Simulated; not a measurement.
# YbC3O3, PBE: a self-consistent calculation at fixed positions

Program: an electronic-structure code (development build), plane waves with its own PAW datasets. The system is an isolated atom, molecule or cluster in a periodic box.

## Input

Lengths are in Å, energies in eV and positions fractional. Keys for the starting density, mixing and convergence are left out.

```yaml
crystal:
  lattice:
    - [16.646156, 0.0, 0.0]
    - [0.0, 12.448349, 0.0]
    - [0.0, 0.0, 16.276271]
  atoms:
    - { symbol: Yb, position: [0.514606861, 0.5018877, 0.531210937] }
    - { symbol: C, position: [0.534460023, 0.43808033, 0.381477722] }
    - { symbol: O, position: [0.535723106, 0.410963286, 0.31431121] }
    - { symbol: C, position: [0.640355823, 0.505279965, 0.635955567] }
    - { symbol: O, position: [0.692672919, 0.501050236, 0.68568879] }
    - { symbol: C, position: [0.372991139, 0.561911344, 0.591037646] }
    - { symbol: O, position: [0.307327081, 0.589036714, 0.616208632] }
kpoints:
  mp_grid: { grid: [1, 1, 1], shift: [0.0, 0.0, 0.0] }
magnetization:
  spin_polarized: false
scf:
  occupations: { method: fermi_dirac }
  lower_state_search: "off"
hamiltonian:
  pseudopotentials: { kind: paw }
  xc: pbe
basis:
  ecutwfc: 420
```

## Result

- Free energy: -16243.3109 eV per cell, -2320.4730 eV per atom (its zero depends on the PAW datasets)
- Energy extrapolated to zero smearing: -16243.0735 eV per cell
- Valence electrons: 54
- k-points at the start of the run: 1
- Spin: not polarised

Electrons near each atom are the smooth valence density's integral over a sphere (radii in Å: Yb 1.40, C 1.06, O 0.95). The spheres may overlap, only waves up to 11 Å⁻¹ are summed, and the values aren't ionic charges.

| Atom | Electrons |
|---|---|
| Yb 1 | 21.97 |
| C 2 | 4.77 |
| O 3 | 5.98 |
| C 4 | 4.51 |
| O 5 | 5.89 |
| C 6 | 4.39 |
| O 7 | 5.84 |

Long-wave Fourier components of the smooth valence density, as its integral over the cell times exp(-iG·r), in electrons:

| h k l | d, Å | Re | Im |
|---|---|---|---|
| 1 0 0 | 16.646 | -42.3 | 4.50 |
| 0 0 1 | 16.276 | -40.8 | 11.0 |
| 0 1 0 | 12.448 | -50.2 | 0.46 |
| 1 0 1 | 11.638 | 32.8 | -4.02 |
| 1 0 -1 | 11.638 | 34.4 | 2.37 |
| 1 1 0 | 9.969 | 44.4 | -3.20 |
| 1 -1 0 | 9.969 | 34.7 | -7.16 |
| 0 1 1 | 9.888 | 31.3 | -12.6 |
| 0 1 -1 | 9.888 | 45.2 | 9.37 |
| 1 1 1 | 8.501 | -28.5 | 6.54 |
| 1 1 -1 | 8.501 | -42.0 | -4.08 |
| 1 -1 1 | 8.501 | -31.9 | 3.95 |
| 1 -1 -1 | 8.501 | -24.9 | -0.51 |
| 2 0 0 | 8.323 | 20.8 | -8.02 |

This state isn't known to be the ground state.
